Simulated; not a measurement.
# Sm2Pt4, PBE: a self-consistent calculation at fixed positions

Program: an electronic-structure code (development build), plane waves with its own PAW datasets. The cell is strained, with displaced atoms. It was generated, and needn't be a real material.

## Input

Lengths are in Å, energies in eV and positions fractional. Keys for the starting density, mixing and convergence are left out.

```yaml
crystal:
  lattice:
    - [0.026062, 3.987388, 3.891032]
    - [3.86235, 0.078193, 3.8389]
    - [3.910936, 3.983842, 0.029607]
  atoms:
    - { symbol: Sm, position: [0.07005, 0.972316, 0.962455] }
    - { symbol: Sm, position: [0.217903, 0.226333, 0.280924] }
    - { symbol: Pt, position: [0.589974, 0.641929, 0.585091] }
    - { symbol: Pt, position: [0.101926, 0.653361, 0.583868] }
    - { symbol: Pt, position: [0.619424, 0.638965, 0.122764] }
    - { symbol: Pt, position: [0.661026, 0.115719, 0.597653] }
kpoints:
  mp_grid: { grid: [4, 4, 4], shift: [0.0, 0.0, 0.5] }
magnetization:
  spin_polarized: false
scf:
  occupations: { method: fermi_dirac }
  lower_state_search: "off"
hamiltonian:
  pseudopotentials: { kind: paw }
  xc: pbe
basis:
  ecutwfc: 420
```

## Result

- Free energy: -66577.3644 eV per cell, -11096.2274 eV per atom (its zero depends on the PAW datasets)
- Energy extrapolated to zero smearing: -66576.6008 eV per cell
- Valence electrons: 104
- k-points at the start of the run: 32
- Spin: not polarised

Electrons near each atom are the smooth valence density's integral over a sphere (radii in Å: Sm 1.40, Pt 1.40). The spheres may overlap, only waves up to 11 Å⁻¹ are summed, and the values aren't ionic charges.

| Atom | Electrons |
|---|---|
| Sm 1 | 13.78 |
| Sm 2 | 13.81 |
| Pt 3 | 17.11 |
| Pt 4 | 17.13 |
| Pt 5 | 17.09 |
| Pt 6 | 17.13 |

Long-wave Fourier components of the smooth valence density, as its integral over the cell times exp(-iG·r), in electrons:

| h k l | d, Å | Re | Im |
|---|---|---|---|
| 1 1 1 | 4.542 | -12.4 | -7.63 |
| 1 0 0 | 4.503 | -5.61 | 4.38 |
| 0 0 1 | 4.497 | -16.9 | 3.91 |
| 0 1 0 | 4.423 | -2.25 | 14.6 |
| 1 0 1 | 3.945 | -0.82 | -1.89 |
| 0 1 1 | 3.873 | 0.01 | 4.58 |
| 1 1 0 | 3.849 | 3.72 | -6.60 |
| 1 1 2 | 2.791 | 16.3 | 2.17 |
| 2 1 1 | 2.785 | 16.7 | -12.3 |
| 1 0 -1 | 2.739 | 12.5 | -5.06 |
| 1 -1 0 | 2.738 | 14.5 | -0.10 |
| 0 1 -1 | 2.727 | 13.6 | -3.28 |
| 1 2 1 | 2.722 | 15.3 | -0.39 |
| 2 1 2 | 2.395 | 24.7 | -8.69 |

This state isn't known to be the ground state.
